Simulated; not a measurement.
# Pd3O5SrFe, r2SCAN: a self-consistent calculation at fixed positions

Program: an electronic-structure code (development build), plane waves with its own PAW datasets. The cell is a stack of two films. It was generated, and needn't be a real material.

## Input

Lengths are in Å, energies in eV and positions fractional. Keys for the starting density, mixing and convergence are left out.

```yaml
crystal:
  lattice:
    - [3.184333, -0.006148, 0.115989]
    - [0.009489, -5.133454, -0.043828]
    - [0.471936, 0.115527, 13.083334]
  atoms:
    - { symbol: Pd, position: [0.661812, 0.036897, 0.115019] }
    - { symbol: Pd, position: [0.63521, 0.822826, 0.334811] }
    - { symbol: Pd, position: [0.682786, 0.494873, 0.554078] }
    - { symbol: O, position: [0.244766, 0.508858, 0.092631] }
    - { symbol: O, position: [0.264715, 0.235217, 0.306573] }
    - { symbol: O, position: [0.153253, 0.058227, 0.544302] }
    - { symbol: Sr, position: [0.202291, 0.916945, 0.891144] }
    - { symbol: Fe, position: [0.659716, 0.363703, 0.76861] }
    - { symbol: O, position: [0.658624, 0.412289, 0.902482] }
    - { symbol: O, position: [0.68186, 0.880353, 0.760273] }
kpoints:
  mp_grid: { grid: [6, 4, 2], shift: [0.0, 0.5, 0.5] }
magnetization:
  spin_polarized: false
scf:
  occupations: { method: fermi_dirac }
  lower_state_search: "off"
hamiltonian:
  pseudopotentials: { kind: paw }
  xc: r2scan
basis:
  ecutwfc: 500
```

## Result

- Free energy: -31817.2428 eV per cell, -3181.7243 eV per atom (its zero depends on the PAW datasets)
- Energy extrapolated to zero smearing: -31816.8571 eV per cell
- Valence electrons: 110
- k-points at the start of the run: 24
- Spin: not polarised

Electrons near each atom are the smooth valence density's integral over a sphere (radii in Å: Pd 1.40, O 0.95, Sr 1.40, Fe 1.40). The spheres may overlap, only waves up to 11 Å⁻¹ are summed, and the values aren't ionic charges.

| Atom | Electrons |
|---|---|
| Pd 1 | 16.73 |
| Pd 2 | 16.66 |
| Pd 3 | 16.69 |
| O 4 | 5.19 |
| O 5 | 5.19 |
| O 6 | 5.18 |
| Sr 7 | 8.15 |
| Fe 8 | 15.44 |
| O 9 | 5.50 |
| O 10 | 5.50 |

Long-wave Fourier components of the smooth valence density, as its integral over the cell times exp(-iG·r), in electrons:

| h k l | d, Å | Re | Im |
|---|---|---|---|
| 0 0 1 | 13.056 | -0.74 | 2.77 |
| 0 0 2 | 6.528 | -6.83 | 0.66 |
| 0 1 0 | 5.133 | 3.09 | -3.45 |
| 0 1 -1 | 4.806 | 1.14 | 14.5 |
| 0 1 1 | 4.749 | 22.8 | -25.4 |
| 0 0 3 | 4.352 | -11.1 | -5.69 |
| 0 1 -2 | 4.070 | 3.91 | -1.63 |
| 0 1 2 | 4.001 | -16.6 | 3.97 |
| 0 1 -3 | 3.349 | 7.61 | 21.0 |
| 0 1 3 | 3.291 | 1.42 | 3.06 |
| 0 0 4 | 3.264 | -9.53 | -39.1 |
| 1 0 0 | 3.178 | -26.2 | 30.8 |
| 1 0 1 | 3.141 | -7.93 | -3.13 |
| 1 0 -1 | 3.038 | 7.75 | -6.43 |

This state isn't known to be the ground state.
